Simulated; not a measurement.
# Ti10Rh2Sb4, PBE: a self-consistent calculation at fixed positions

Program: an electronic-structure code (development build), plane waves with its own PAW datasets. The cell is strained, with displaced atoms. It was generated, and needn't be a real material.

## Input

Lengths are in Å, energies in eV and positions fractional. Keys for the starting density, mixing and convergence are left out.

```yaml
crystal:
  lattice:
    - [-0.007392, -0.020646, 5.313119]
    - [5.262255, -5.255114, 2.669636]
    - [5.26482, 5.250287, -2.684223]
  atoms:
    - { symbol: Ti, position: [0.192091, 0.885205, 0.283762] }
    - { symbol: Ti, position: [0.083743, 0.757798, 0.863948] }
    - { symbol: Ti, position: [0.731574, 0.148852, 0.692152] }
    - { symbol: Ti, position: [0.920564, 0.290237, 0.142866] }
    - { symbol: Ti, position: [0.289289, 0.319262, 0.869712] }
    - { symbol: Ti, position: [0.431917, 0.867963, 0.722091] }
    - { symbol: Ti, position: [0.714534, 0.716194, 0.110099] }
    - { symbol: Ti, position: [0.494973, 0.147881, 0.249095] }
    - { symbol: Ti, position: [0.732528, 0.453281, 0.496369] }
    - { symbol: Ti, position: [0.215061, 0.503172, 0.491961] }
    - { symbol: Rh, position: [0.225804, 0.015702, 0.965418] }
    - { symbol: Rh, position: [0.712621, 0.982967, 0.990651] }
    - { symbol: Sb, position: [0.631547, 0.526272, 0.814521] }
    - { symbol: Sb, position: [0.117575, 0.185237, 0.478723] }
    - { symbol: Sb, position: [0.351673, 0.49971, 0.187694] }
    - { symbol: Sb, position: [0.899481, 0.822828, 0.538761] }
kpoints:
  mp_grid: { grid: [4, 3, 3], shift: [0.0, 0.5, 0.5] }
magnetization:
  spin_polarized: false
scf:
  occupations: { method: fermi_dirac }
  lower_state_search: "off"
hamiltonian:
  pseudopotentials: { kind: paw }
  xc: pbe
basis:
  ecutwfc: 420
```

## Result

- Free energy: -63745.2543 eV per cell, -3984.0784 eV per atom (its zero depends on the PAW datasets)
- Energy extrapolated to zero smearing: -63744.9375 eV per cell
- Valence electrons: 214
- k-points at the start of the run: 19
- Spin: not polarised

Electrons near each atom are the smooth valence density's integral over a sphere (radii in Å: Ti 1.40, Rh 1.40, Sb 1.40). The spheres may overlap, only waves up to 11 Å⁻¹ are summed, and the values aren't ionic charges.

| Atom | Electrons |
|---|---|
| Ti 1 | 10.76 |
| Ti 2 | 11.19 |
| Ti 3 | 10.80 |
| Ti 4 | 10.87 |
| Ti 5 | 10.77 |
| Ti 6 | 11.13 |
| Ti 7 | 10.93 |
| Ti 8 | 10.94 |
| Ti 9 | 11.23 |
| Ti 10 | 11.10 |
| Rh 11 | 16.64 |
| Rh 12 | 16.64 |
| Sb 13 | 13.44 |
| Sb 14 | 13.51 |
| Sb 15 | 13.43 |
| Sb 16 | 13.42 |

Long-wave Fourier components of the smooth valence density, as its integral over the cell times exp(-iG·r), in electrons:

| h k l | d, Å | Re | Im |
|---|---|---|---|
| 0 1 0 | 7.432 | 13.7 | -2.11 |
| 0 0 1 | 7.425 | 14.9 | 4.97 |
| 0 1 1 | 5.263 | 8.54 | 11.2 |
| 0 1 -1 | 5.242 | 27.6 | 1.09 |
| 1 1 -1 | 4.754 | -7.26 | -3.78 |
| 1 0 -1 | 4.748 | -5.76 | 4.19 |
| 1 1 0 | 4.738 | 3.54 | 1.06 |
| 1 0 0 | 4.724 | -0.59 | -5.74 |
| 0 2 0 | 3.716 | 13.1 | 10.6 |
| 0 0 2 | 3.713 | 12.8 | 1.15 |
| 1 0 -2 | 3.532 | 4.80 | 4.22 |
| 1 1 -2 | 3.531 | -22.0 | -2.35 |
| 1 2 -1 | 3.528 | 14.8 | -4.30 |
| 1 2 0 | 3.524 | -19.7 | 3.32 |

This state isn't known to be the ground state.
